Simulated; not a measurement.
# La4Sb4, a composed functional: a self-consistent calculation at fixed positions

Program: an electronic-structure code (development build), plane waves with its own PAW datasets. The cell is disordered. It was generated, and needn't be a real material.

## Input

Lengths are in Å, energies in eV and positions fractional. Keys for the starting density, mixing and convergence are left out.

```yaml
crystal:
  lattice:
    - [6.353541, -0.366982, 0.804564]
    - [0.404452, 7.097441, -0.412097]
    - [1.037774, -0.721577, 6.278081]
  atoms:
    - { symbol: La, position: [0.865456, 0.880597, 0.330167] }
    - { symbol: La, position: [0.848049, 0.588766, 0.778016] }
    - { symbol: La, position: [0.783661, 0.108138, 0.892994] }
    - { symbol: La, position: [0.330793, 0.823575, 0.833355] }
    - { symbol: Sb, position: [0.352496, 0.739908, 0.313244] }
    - { symbol: Sb, position: [0.27661, 0.344952, 0.223455] }
    - { symbol: Sb, position: [0.423045, 0.349119, 0.741774] }
    - { symbol: Sb, position: [0.827082, 0.426699, 0.286535] }
kpoints:
  mp_grid: { grid: [3, 3, 3], shift: [0.5, 0.5, 0.5] }
magnetization:
  spin_polarized: false
scf:
  occupations: { method: methfessel_paxton, width: 0.0564 }
  lower_state_search: "off"
hamiltonian:
  pseudopotentials: { kind: paw }
  xc: { exchange: { rpbe: 0.89, pbe: 0.11 }, correlation: pbesol }
basis:
  ecutwfc: 420
```

## Result

- Free energy: -51088.6765 eV per cell, -6386.0846 eV per atom (its zero depends on the PAW datasets)
- Energy extrapolated to zero smearing: -51088.6759 eV per cell
- Valence electrons: 104
- k-points at the start of the run: 14
- Spin: not polarised

Electrons near each atom are the smooth valence density's integral over a sphere (radii in Å: La 1.40, Sb 1.40). The spheres may overlap, only waves up to 11 Å⁻¹ are summed, and the values aren't ionic charges.

| Atom | Electrons |
|---|---|
| La 1 | 8.25 |
| La 2 | 8.26 |
| La 3 | 8.27 |
| La 4 | 8.25 |
| Sb 5 | 13.18 |
| Sb 6 | 13.07 |
| Sb 7 | 13.10 |
| Sb 8 | 13.19 |

Long-wave Fourier components of the smooth valence density, as its integral over the cell times exp(-iG·r), in electrons:

| h k l | d, Å | Re | Im |
|---|---|---|---|
| 0 1 0 | 7.024 | -18.4 | -1.34 |
| 1 0 0 | 6.134 | -7.45 | -3.77 |
| 0 0 1 | 6.045 | 1.56 | -11.1 |
| 1 0 1 | 5.119 | -5.10 | -9.38 |
| 0 1 -1 | 5.008 | 0.77 | -13.1 |
| 1 1 0 | 4.716 | 5.45 | 4.47 |
| 1 -1 0 | 4.530 | -0.79 | 0.45 |
| 1 -1 1 | 4.362 | 11.0 | 6.67 |
| 0 1 1 | 4.249 | 7.45 | 0.25 |
| 1 1 1 | 3.943 | -10.6 | 4.32 |
| 1 0 -1 | 3.788 | 4.12 | 8.70 |
| 1 1 -1 | 3.528 | 9.57 | 1.32 |
| 0 2 0 | 3.512 | -10.5 | 25.4 |
| 0 2 -1 | 3.280 | -12.0 | -8.22 |

This state isn't known to be the ground state.
